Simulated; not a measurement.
# Rh2Pb4, a composed functional: a self-consistent calculation at fixed positions

Program: an electronic-structure code (development build), plane waves with its own PAW datasets. The cell matches entry 1523056 of the Crystallography Open Database, at 1.048 times its volume per atom.

## Input

Lengths are in Å, energies in eV and positions fractional. Keys for the starting density, mixing and convergence are left out.

```yaml
crystal:
  lattice:
    - [-3.37843945, 3.37843945, 2.97308767]
    - [3.37843945, -3.37843945, 2.97308767]
    - [3.37843945, 3.37843945, -2.97308767]
  atoms:
    - { symbol: Rh, position: [0.25, 0.25, 0.0], spin: 1.0 }
    - { symbol: Rh, position: [0.75, 0.75, 0.0], spin: 1.0 }
    - { symbol: Pb, position: [0.658, 0.158, 0.816], spin: 0.0 }
    - { symbol: Pb, position: [0.158, 0.342, 0.5], spin: 0.0 }
    - { symbol: Pb, position: [0.342, 0.842, 0.184], spin: 0.0 }
    - { symbol: Pb, position: [0.842, 0.658, 0.5], spin: 0.0 }
kpoints:
  mp_grid: { grid: [2, 2, 2], shift: [0, 0, 0] }
magnetization:
  spin_polarized: true
scf:
  occupations: { method: cold, width: 0.0486 }
hamiltonian:
  pseudopotentials: { kind: paw }
  xc: { exchange: pbe, correlation: pbe, exx: { coeff: 0.439 } }
basis:
  ecutwfc: 420
```

## Result

The hybrid ran on the mesh above. Its free energy and density were then corrected to a 4×4×4 mesh, by adding the change that a PBE run showed between the two meshes.

- Free energy: -60442.0254 eV per cell, -10073.6709 eV per atom (its zero depends on the PAW datasets)
- Valence electrons: 90
- k-points at the start of the run: 4
- Spin: collinear
- Total spin moment of the cell: about 0.5 μB

Electrons near each atom are the smooth valence density's integral over a sphere (radii in Å: Rh 1.40, Pb 1.40). The spheres may overlap, only waves up to 11 Å⁻¹ are summed, and the values aren't ionic charges. The spin moments are the program's own, from other spheres that don't overlap.

| Atom | Electrons | Spin moment, μB |
|---|---|---|
| Rh 1 | 16.25 | 0.22 |
| Rh 2 | 16.25 | 0.22 |
| Pb 3 | 11.98 | 0.02 |
| Pb 4 | 11.98 | 0.02 |
| Pb 5 | 11.98 | 0.02 |
| Pb 6 | 11.98 | 0.02 |

Long-wave Fourier components of the smooth valence density, as its integral over the cell times exp(-iG·r), in electrons:

| h k l | d, Å | Re | Im |
|---|---|---|---|
| 0 0 1 | 4.778 | 15.6 | 0.00 |
| 1 -1 0 | 4.778 | 15.6 | 0.00 |
| 1 -1 1 | 3.378 | 10.2 | 0.00 |
| 1 -1 -1 | 3.378 | 10.2 | 0.00 |
| 1 1 -1 | 2.973 | 8.16 | 0.00 |
| 0 1 1 | 2.694 | 20.3 | 0.00 |
| 0 1 -2 | 2.694 | -20.3 | 0.00 |
| 1 0 1 | 2.694 | -20.3 | 0.00 |
| 1 0 -2 | 2.694 | 20.3 | 0.00 |
| 1 -2 0 | 2.694 | -20.3 | 0.00 |
| 1 -2 1 | 2.694 | 20.3 | 0.00 |
| 2 -1 0 | 2.694 | 20.3 | 0.00 |
| 2 -1 -1 | 2.694 | -20.3 | 0.00 |
| 0 2 -1 | 2.524 | -25.6 | 0.00 |

This state isn't known to be the ground state.
